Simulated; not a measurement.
# CsCl, PBE with spin-orbit coupling: a self-consistent calculation at fixed positions

Program: an electronic-structure code (development build), plane waves with its own PAW datasets. The cell is a known structure type with other elements put in, then strained and with its atoms displaced. It was generated, and needn't be a real material.

## Input

Lengths are in Å, energies in eV and positions fractional. Keys for the starting density, mixing and convergence are left out.

```yaml
crystal:
  lattice:
    - [0.05116, 3.422532, 3.408722]
    - [3.534893, 0.034774, 3.425107]
    - [3.544635, 3.448659, 0.025032]
  atoms:
    - { symbol: Cs, position: [0.065859, 0.992277, 0.980784] }
    - { symbol: Cl, position: [0.495553, 0.4962, 0.481562] }
kpoints:
  mp_grid: { grid: [5, 5, 5], shift: [0.0, 0.0, 0.5] }
magnetization:
  noncollinear: true
  spin_orbit: true
scf:
  occupations: { method: fermi_dirac }
hamiltonian:
  pseudopotentials: { kind: paw_fr }
  xc: pbe
basis:
  ecutwfc: 420
```

## Result

- Free energy: -6758.3873 eV per cell, -3379.1937 eV per atom (its zero depends on the PAW datasets)
- Energy extrapolated to zero smearing: -6758.3873 eV per cell
- Valence electrons: 16
- k-points at the start of the run: 63
- Spin: spinor wavefunctions, with every site's spin moment under 0.01 μB

Electrons near each atom are the smooth valence density's integral over a sphere (radii in Å: Cs 1.40, Cl 1.28). The spheres may overlap, only waves up to 11 Å⁻¹ are summed, and the values aren't ionic charges.

| Atom | Electrons |
|---|---|
| Cs 1 | 6.70 |
| Cl 2 | 6.23 |

Long-wave Fourier components of the smooth valence density, as its integral over the cell times exp(-iG·r), in electrons:

| h k l | d, Å | Re | Im |
|---|---|---|---|
| 1 1 1 | 4.020 | -0.29 | -1.96 |
| 0 0 1 | 3.981 | -0.23 | 0.00 |
| 0 1 0 | 3.966 | -0.24 | 0.11 |
| 1 0 0 | 3.942 | -0.62 | -1.99 |
| 0 1 1 | 3.514 | 8.25 | 1.28 |
| 1 0 1 | 3.418 | 7.85 | -0.48 |
| 1 1 0 | 3.404 | 7.76 | -1.12 |
| 1 1 2 | 2.472 | 4.16 | 0.48 |
| 1 2 1 | 2.460 | 4.14 | 0.13 |
| 1 0 -1 | 2.430 | 3.84 | -1.06 |
| 1 -1 0 | 2.429 | 3.90 | -0.74 |
| 2 1 1 | 2.415 | 3.62 | -0.54 |
| 0 1 -1 | 2.409 | 3.96 | -0.33 |
| 1 2 2 | 2.125 | -0.64 | -0.56 |

This state isn't known to be the ground state.
